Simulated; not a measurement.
# Er2ReIn, r2SCAN: a self-consistent calculation at fixed positions

Program: an electronic-structure code (development build), plane waves with its own PAW datasets. The cell is a known structure type with other elements put in, at an estimated volume. It was generated, and needn't be a real material.

## Input

Lengths are in Å, energies in eV and positions fractional. Keys for the starting density, mixing and convergence are left out.

```yaml
crystal:
  lattice:
    - [3.516516, 0.0, 0.0]
    - [0.0, 3.516516, 0.0]
    - [0.0, 0.0, 7.658393]
  atoms:
    - { symbol: Er, position: [0.5, 0.5, 0.21628] }
    - { symbol: Er, position: [0.5, 0.5, 0.78372] }
    - { symbol: Re, position: [0.0, 0.0, 0.0] }
    - { symbol: In, position: [0.0, 0.0, 0.5] }
kpoints:
  mp_grid: { grid: [5, 5, 3], shift: [0.5, 0.5, 0.5] }
magnetization:
  spin_polarized: false
scf:
  occupations: { method: fermi_dirac }
  lower_state_search: standard
hamiltonian:
  pseudopotentials: { kind: paw }
  xc: r2scan
basis:
  ecutwfc: 500
```

## Result

- Free energy: -40685.9888 eV per cell, -10171.4972 eV per atom (its zero depends on the PAW datasets)
- Energy extrapolated to zero smearing: -40685.6246 eV per cell
- Valence electrons: 72
- k-points at the start of the run: 38 (the crystal's symmetry wasn't imposed)
- Spin: not polarised

Electrons near each atom are the smooth valence density's integral over a sphere (radii in Å: Er 1.40, Re 1.40, In 1.40). The spheres may overlap, only waves up to 11 Å⁻¹ are summed, and the values aren't ionic charges.

| Atom | Electrons |
|---|---|
| Er 1 | 20.07 |
| Er 2 | 20.07 |
| Re 3 | 13.51 |
| In 4 | 11.48 |

Long-wave Fourier components of the smooth valence density, as its integral over the cell times exp(-iG·r), in electrons:

| h k l | d, Å | Re | Im |
|---|---|---|---|
| 0 0 1 | 7.658 | 10.4 | 0.00 |
| 0 0 2 | 3.829 | -10.9 | 0.00 |
| 0 1 0 | 3.517 | -13.6 | 0.00 |
| 1 0 0 | 3.517 | -13.6 | 0.00 |
| 0 1 1 | 3.196 | -5.56 | 0.01 |
| 0 1 -1 | 3.196 | -5.56 | -0.01 |
| 1 0 1 | 3.196 | -5.56 | -0.01 |
| 1 0 -1 | 3.196 | -5.56 | 0.01 |
| 0 1 2 | 2.590 | 37.2 | 0.01 |
| 0 1 -2 | 2.590 | 37.2 | -0.01 |
| 1 0 2 | 2.590 | 37.2 | -0.01 |
| 1 0 -2 | 2.590 | 37.2 | 0.01 |
| 0 0 3 | 2.553 | -15.1 | 0.00 |
| 1 1 0 | 2.487 | 38.0 | 0.00 |

This state isn't known to be the ground state.
